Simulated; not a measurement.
# YPd3, PBE with spin-orbit coupling: a self-consistent calculation at fixed positions

Program: an electronic-structure code (development build), plane waves with its own PAW datasets. The cell is strained, with displaced atoms. It was generated, and needn't be a real material.

## Input

Lengths are in Å, energies in eV and positions fractional. Keys for the starting density, mixing and convergence are left out.

```yaml
crystal:
  lattice:
    - [4.150589, 0.003818, -0.01264]
    - [0.003818, 4.019061, -0.02001]
    - [-0.01264, -0.02001, 3.971675]
  atoms:
    - { symbol: "Y", position: [0.02613, 0.039063, 0.980318] }
    - { symbol: Pd, position: [0.997628, 0.502881, 0.508207], spin: 1, spin_axis: [-0.00318, -0.00504, 0.99998] }
    - { symbol: Pd, position: [0.525648, 0.981784, 0.493492], spin: 1, spin_axis: [-0.00318, -0.00504, 0.99998] }
    - { symbol: Pd, position: [0.525441, 0.494378, 0.032945], spin: 1, spin_axis: [-0.00318, -0.00504, 0.99998] }
kpoints:
  mp_grid: { grid: [4, 5, 5], shift: [0.0, 0.0, 0.5] }
magnetization:
  noncollinear: true
  spin_orbit: true
scf:
  occupations: { method: fermi_dirac }
hamiltonian:
  pseudopotentials: { kind: paw_fr }
  xc: pbe
basis:
  ecutwfc: 420
```

## Result

- Free energy: -24777.2173 eV per cell, -6194.3043 eV per atom (its zero depends on the PAW datasets)
- Energy extrapolated to zero smearing: -24777.1940 eV per cell
- Valence electrons: 65
- k-points at the start of the run: 100
- Spin: spinor wavefunctions, with every site's spin moment under 0.01 μB

Electrons near each atom are the smooth valence density's integral over a sphere (radii in Å: Y 1.40, Pd 1.40). The spheres may overlap, only waves up to 11 Å⁻¹ are summed, and the values aren't ionic charges.

| Atom | Electrons |
|---|---|
| Y 1 | 9.15 |
| Pd 2 | 17.45 |
| Pd 3 | 17.42 |
| Pd 4 | 17.43 |

Long-wave Fourier components of the smooth valence density, as its integral over the cell times exp(-iG·r), in electrons:

| h k l | d, Å | Re | Im |
|---|---|---|---|
| 1 0 0 | 4.151 | -6.81 | 3.58 |
| 0 1 0 | 4.019 | -7.32 | -0.37 |
| 0 0 1 | 3.971 | -7.33 | -1.84 |
| 1 1 0 | 2.890 | -6.76 | -2.84 |
| 1 -1 0 | 2.885 | -6.08 | 0.93 |
| 1 0 -1 | 2.878 | -6.66 | -4.96 |
| 1 0 1 | 2.861 | -5.57 | 2.90 |
| 0 1 -1 | 2.839 | -6.19 | -4.89 |
| 0 1 1 | 2.811 | -5.95 | -1.19 |
| 1 1 -1 | 2.350 | 30.7 | -1.51 |
| 1 -1 1 | 2.337 | 30.0 | -5.11 |
| 1 -1 -1 | 2.331 | 30.5 | -2.12 |
| 1 1 1 | 2.324 | 30.2 | -4.53 |
| 2 0 0 | 2.075 | 25.5 | -5.67 |

This state isn't known to be the ground state.
